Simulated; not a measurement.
# U2Sb2, r2SCAN: a self-consistent calculation at fixed positions

Program: an electronic-structure code (development build), plane waves with its own PAW datasets. The cell is a known structure type with other elements put in, at an estimated volume. It was generated, and needn't be a real material.

## Input

Lengths are in Å, energies in eV and positions fractional. Keys for the starting density, mixing and convergence are left out.

```yaml
crystal:
  lattice:
    - [3.17158525, 3.17158525, 0.0]
    - [-3.17158525, 3.17158525, 0.0]
    - [0.0, 0.0, 6.34317051]
  atoms:
    - { symbol: U, position: [0.0, 0.0, 0.0], spin: 3.0 }
    - { symbol: U, position: [0.5, 0.5, 0.5], spin: 3.0 }
    - { symbol: Sb, position: [0.0, 0.0, 0.5] }
    - { symbol: Sb, position: [0.5, 0.5, 0.0] }
kpoints:
  mp_grid: { grid: [4, 4, 3], shift: [0.5, 0.5, 0.0] }
magnetization:
  spin_polarized: true
scf:
  occupations: { method: fermi_dirac, width: 0.0175 }
hamiltonian:
  pseudopotentials: { kind: paw }
  xc: r2scan
basis:
  ecutwfc: 500
```

## Result

- Free energy: -41199.3948 eV per cell, -10299.8487 eV per atom (its zero depends on the PAW datasets)
- Energy extrapolated to zero smearing: -41199.3948 eV per cell
- Valence electrons: 58
- k-points at the start of the run: 24 (the crystal's symmetry wasn't imposed)
- Spin: collinear
- Total spin moment of the cell: about 5.8 μB

Electrons near each atom are the smooth valence density's integral over a sphere (radii in Å: U 1.40, Sb 1.40). The spheres may overlap, only waves up to 11 Å⁻¹ are summed, and the values aren't ionic charges. The spin moments are the program's own, from other spheres that don't overlap.

| Atom | Electrons | Spin moment, μB |
|---|---|---|
| U 1 | 10.85 | 2.68 |
| U 2 | 10.85 | 2.68 |
| Sb 3 | 13.36 | -0.09 |
| Sb 4 | 13.36 | -0.09 |

Long-wave Fourier components of the smooth valence density, as the integral over the cell of the density times exp(-iG·r), in electrons:

| h k l | d, Å | Re | Im |
|---|---|---|---|
| 0 1 1 | 3.662 | -6.27 | 0.00 |
| 0 1 -1 | 3.662 | -6.29 | 0.00 |
| 1 0 1 | 3.662 | -6.31 | 0.00 |
| 1 0 -1 | 3.662 | -6.28 | 0.00 |
| 0 0 2 | 3.172 | 30.7 | 0.00 |
| 1 1 0 | 3.172 | 30.7 | 0.00 |
| 1 -1 0 | 3.172 | 30.7 | 0.00 |
| 1 1 2 | 2.243 | 19.4 | 0.00 |
| 1 1 -2 | 2.243 | 19.4 | 0.00 |
| 1 -1 2 | 2.243 | 19.4 | 0.00 |
| 1 -1 -2 | 2.243 | 19.4 | 0.00 |
| 0 2 0 | 2.243 | 19.4 | 0.00 |
| 2 0 0 | 2.243 | 19.4 | 0.00 |
| 0 1 3 | 1.913 | -7.10 | 0.00 |

This state isn't known to be the ground state. An open f shell has many self-consistent states, and a run often ends in a higher one.
